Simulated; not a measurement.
# Li, PBE: a self-consistent calculation at fixed positions

Program: an electronic-structure code (development build), plane waves with its own PAW datasets. The cell is a known structure type with other elements put in, at an estimated volume. It was generated, and needn't be a real material.

## Input

Lengths are in Å, energies in eV and positions fractional. Keys for the starting density, mixing and convergence are left out.

```yaml
crystal:
  lattice:
    - [-1.529362, 1.529362, 1.261675]
    - [1.529362, -1.529362, 1.261675]
    - [1.529362, 1.529362, -1.261675]
  atoms:
    - { symbol: Li, position: [0.0, 0.0, 0.0] }
kpoints:
  mp_grid: { grid: [9, 9, 8], shift: [0.0, 0.0, 0.5] }
magnetization:
  spin_polarized: false
scf:
  occupations: { method: fermi_dirac }
  lower_state_search: "off"
hamiltonian:
  pseudopotentials: { kind: paw }
  xc: pbe
basis:
  ecutwfc: 420
```

## Result

- Free energy: -204.3676 eV per cell, -204.3676 eV per atom (its zero depends on the PAW datasets)
- Energy extrapolated to zero smearing: -204.3620 eV per cell
- Valence electrons: 3
- k-points at the start of the run: 180
- Spin: not polarised

Electrons near each atom are the smooth valence density's integral over a sphere (radii in Å: Li 1.40). The spheres may overlap, only waves up to 11 Å⁻¹ are summed, and the values aren't ionic charges.

| Atom | Electrons |
|---|---|
| Li 1 | 2.93 |

Long-wave Fourier components of the smooth valence density, as its integral over the cell times exp(-iG·r), in electrons:

| h k l | d, Å | Re | Im |
|---|---|---|---|
| 0 0 1 | 2.163 | 1.52 | 0.00 |
| 1 -1 0 | 2.163 | 1.52 | 0.00 |
| 0 1 0 | 1.946 | 1.46 | 0.00 |
| 0 1 -1 | 1.946 | 1.46 | 0.00 |
| 1 0 0 | 1.946 | 1.46 | 0.00 |
| 1 0 -1 | 1.946 | 1.46 | 0.00 |
| 1 -1 1 | 1.529 | 1.26 | 0.00 |
| 1 -1 -1 | 1.529 | 1.26 | 0.00 |
| 1 1 -1 | 1.262 | 1.03 | 0.00 |
| 0 1 1 | 1.203 | 0.97 | 0.00 |
| 0 1 -2 | 1.203 | 0.97 | 0.00 |
| 1 0 1 | 1.203 | 0.97 | 0.00 |
| 1 0 -2 | 1.203 | 0.97 | 0.00 |
| 1 -2 0 | 1.203 | 0.97 | 0.00 |

This state isn't known to be the ground state.
